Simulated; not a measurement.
# C4O4, a composed functional: a self-consistent calculation at fixed positions

Program: an electronic-structure code (development build), plane waves with its own PAW datasets. The cell is strained, with displaced atoms. It was generated, and needn't be a real material.

## Input

Lengths are in Å, energies in eV and positions fractional. Keys for the starting density, mixing and convergence are left out.

```yaml
crystal:
  lattice:
    - [5.56910174, 0.01933187, 0.00320598]
    - [0.01933187, 5.50627522, 0.03687792]
    - [0.00320598, 0.03687792, 5.50797619]
  atoms:
    - { symbol: C, position: [0.95610127, 0.97797515, 0.94794461] }
    - { symbol: C, position: [0.53586196, 0.03742025, 0.4657073] }
    - { symbol: C, position: [0.45120463, 0.5474903, 0.05405718] }
    - { symbol: C, position: [0.03980177, 0.4563807, 0.55181365] }
    - { symbol: O, position: [0.06411109, 0.06284317, 0.07165547] }
    - { symbol: O, position: [0.43044876, 0.92787438, 0.58021753] }
    - { symbol: O, position: [0.56010836, 0.44266288, 0.93021476] }
    - { symbol: O, position: [0.93346702, 0.57217997, 0.43667878] }
kpoints:
  mp_grid: { grid: [3, 3, 3], shift: [0.0, 0.5, 0.0] }
magnetization:
  spin_polarized: false
scf:
  occupations: { method: fermi_dirac }
  lower_state_search: "off"
hamiltonian:
  pseudopotentials: { kind: paw }
  xc: { exchange: b88, correlation: lda }
basis:
  ecutwfc: 420
```

## Result

- Free energy: -3326.8199 eV per cell, -415.8525 eV per atom (its zero depends on the PAW datasets)
- Energy extrapolated to zero smearing: -3326.8199 eV per cell
- Valence electrons: 40
- k-points at the start of the run: 14
- Spin: not polarised

Electrons near each atom are the smooth valence density's integral over a sphere (radii in Å: C 1.06, O 0.95). The spheres may overlap, only waves up to 11 Å⁻¹ are summed, and the values aren't ionic charges.

| Atom | Electrons |
|---|---|
| C 1 | 5.38 |
| C 2 | 5.25 |
| C 3 | 5.04 |
| C 4 | 5.12 |
| O 5 | 6.23 |
| O 6 | 6.18 |
| O 7 | 6.11 |
| O 8 | 6.14 |

Long-wave Fourier components of the smooth valence density, as its integral over the cell times exp(-iG·r), in electrons:

| h k l | d, Å | Re | Im |
|---|---|---|---|
| 1 0 0 | 5.569 | 0.00 | -0.38 |
| 0 0 1 | 5.508 | -0.09 | 0.78 |
| 0 1 0 | 5.506 | 0.12 | 0.50 |
| 1 1 0 | 3.929 | 0.43 | -4.81 |
| 0 1 1 | 3.920 | 0.11 | -4.31 |
| 1 0 1 | 3.918 | -0.18 | -4.64 |
| 1 0 -1 | 3.914 | -0.13 | 4.36 |
| 1 -1 0 | 3.902 | 0.34 | -3.60 |
| 0 1 -1 | 3.868 | 0.16 | -4.82 |
| 1 1 1 | 3.214 | 22.4 | 0.30 |
| 1 -1 -1 | 3.197 | 22.0 | 2.27 |
| 1 1 -1 | 3.183 | 21.6 | -0.53 |
| 1 -1 1 | 3.171 | 21.5 | -0.65 |
| 2 0 0 | 2.784 | 18.1 | 0.79 |

This state isn't known to be the ground state.
